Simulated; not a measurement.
# I4Ca2, PBE: a self-consistent calculation at fixed positions

Program: an electronic-structure code (development build), plane waves with its own PAW datasets. The cell is a known structure type with other elements put in, then strained and with its atoms displaced. It was generated, and needn't be a real material.

## Input

Lengths are in Å, energies in eV and positions fractional. Keys for the starting density, mixing and convergence are left out.

```yaml
crystal:
  lattice:
    - [7.342768, 0.021293, -0.105375]
    - [0.022221, 7.378479, -0.027416]
    - [-0.069492, -0.017325, 4.780612]
  atoms:
    - { symbol: I, position: [0.327385, 0.303446, 0.978576] }
    - { symbol: I, position: [0.774406, 0.684328, 0.943748] }
    - { symbol: I, position: [0.76843, 0.186998, 0.506469] }
    - { symbol: I, position: [0.272009, 0.861312, 0.507918] }
    - { symbol: Ca, position: [0.000705, 0.000181, 0.017967] }
    - { symbol: Ca, position: [0.511175, 0.496408, 0.556902] }
kpoints:
  mp_grid: { grid: [3, 3, 4], shift: [0.0, 0.5, 0.0] }
magnetization:
  spin_polarized: false
scf:
  occupations: { method: fermi_dirac }
  lower_state_search: "off"
hamiltonian:
  pseudopotentials: { kind: paw }
  xc: pbe
basis:
  ecutwfc: 420
```

## Result

- Free energy: -33694.4301 eV per cell, -5615.7384 eV per atom (its zero depends on the PAW datasets)
- Energy extrapolated to zero smearing: -33694.4301 eV per cell
- Valence electrons: 88
- k-points at the start of the run: 19
- Spin: not polarised

Electrons near each atom are the smooth valence density's integral over a sphere (radii in Å: I 1.40, Ca 1.40). The spheres may overlap, only waves up to 11 Å⁻¹ are summed, and the values aren't ionic charges.

| Atom | Electrons |
|---|---|
| I 1 | 15.16 |
| I 2 | 15.17 |
| I 3 | 15.15 |
| I 4 | 15.13 |
| Ca 5 | 8.34 |
| Ca 6 | 8.41 |

Long-wave Fourier components of the smooth valence density, as its integral over the cell times exp(-iG·r), in electrons:

| h k l | d, Å | Re | Im |
|---|---|---|---|
| 0 1 0 | 7.378 | 4.60 | -3.04 |
| 1 0 0 | 7.340 | -5.18 | 2.21 |
| 1 1 0 | 5.219 | 15.1 | -0.20 |
| 1 -1 0 | 5.189 | 16.8 | -11.0 |
| 0 0 1 | 4.779 | -0.54 | 9.60 |
| 1 0 -1 | 4.059 | 12.2 | 3.46 |
| 0 1 -1 | 4.024 | -6.23 | 6.07 |
| 0 1 1 | 3.998 | -10.9 | -3.68 |
| 1 0 1 | 3.953 | 6.37 | -3.17 |
| 0 2 0 | 3.689 | -14.8 | 2.29 |
| 2 0 0 | 3.670 | -28.0 | 18.3 |
| 1 1 -1 | 3.570 | -37.2 | 13.9 |
| 1 -1 -1 | 3.542 | 38.0 | -12.0 |
| 1 -1 1 | 3.489 | 42.8 | -0.88 |

This state isn't known to be the ground state.
